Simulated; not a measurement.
# FeP, LDA +U: a self-consistent calculation at fixed positions

Program: an electronic-structure code (development build), plane waves with its own PAW datasets. The cell is a known structure type with other elements put in, at an estimated volume. It was generated, and needn't be a real material.

## Input

Lengths are in Å, energies in eV and positions fractional. Keys for the starting density, mixing and convergence are left out.

```yaml
crystal:
  lattice:
    - [0.0, 2.4900279, 2.4900279]
    - [2.4900279, 0.0, 2.4900279]
    - [2.4900279, 2.4900279, 0.0]
  atoms:
    - { symbol: Fe, position: [0.0, 0.0, 0.0], spin: 5.0 }
    - { symbol: P, position: [0.5, 0.5, 0.5] }
kpoints:
  mp_grid: { grid: [6, 6, 6], shift: [0.0, 0.0, 0.0] }
magnetization:
  spin_polarized: true
scf:
  occupations: { method: fermi_dirac }
hamiltonian:
  pseudopotentials: { kind: paw }
  xc: lda
  hubbard:
    projectors: all-electron-ortho-atomic
    sites: [{ species: Fe, l: d, u_eff: 6.63 }]
basis:
  ecutwfc: 420
```

## Result

- Free energy: -5142.2805 eV per cell, -2571.1403 eV per atom (its zero depends on the PAW datasets)
- Energy extrapolated to zero smearing: -5142.2680 eV per cell
- Valence electrons: 21
- k-points at the start of the run: 112 (the crystal's symmetry wasn't imposed)
- Spin: collinear
- Total spin moment of the cell: about 3.1 μB

Electrons near each atom are the smooth valence density's integral over a sphere (radii in Å: Fe 1.40, P 1.39). The spheres may overlap, only waves up to 11 Å⁻¹ are summed, and the values aren't ionic charges. The spin moments are the program's own, from other spheres that don't overlap.

| Atom | Electrons | Spin moment, μB |
|---|---|---|
| Fe 1 | 15.46 | 3.27 |
| P 2 | 4.63 | -0.24 |

Eigenvalues of the Hubbard occupation matrices (spin up; spin down):

- Fe 1 3d: 0.95 0.96 0.99 0.99 0.99; 0.04 0.04 0.21 0.26 0.98

Long-wave Fourier components of the smooth valence density, as its integral over the cell times exp(-iG·r), in electrons:

| h k l | d, Å | Re | Im |
|---|---|---|---|
| 0 0 1 | 2.875 | 9.40 | 0.00 |
| 0 1 0 | 2.875 | 9.40 | 0.00 |
| 1 0 0 | 2.875 | 9.48 | 0.00 |
| 1 1 1 | 2.875 | 9.48 | 0.00 |
| 0 1 1 | 2.490 | 11.0 | 0.00 |
| 1 0 1 | 2.490 | 11.1 | 0.00 |
| 1 1 0 | 2.490 | 11.1 | 0.00 |
| 0 1 -1 | 1.761 | 7.21 | 0.00 |
| 1 0 -1 | 1.761 | 7.37 | 0.00 |
| 1 1 2 | 1.761 | 7.37 | 0.00 |
| 1 2 1 | 1.761 | 7.37 | 0.00 |
| 1 -1 0 | 1.761 | 7.37 | 0.00 |
| 2 1 1 | 1.761 | 7.56 | 0.00 |
| 0 1 2 | 1.502 | 6.10 | 0.00 |

This state isn't known to be the ground state.
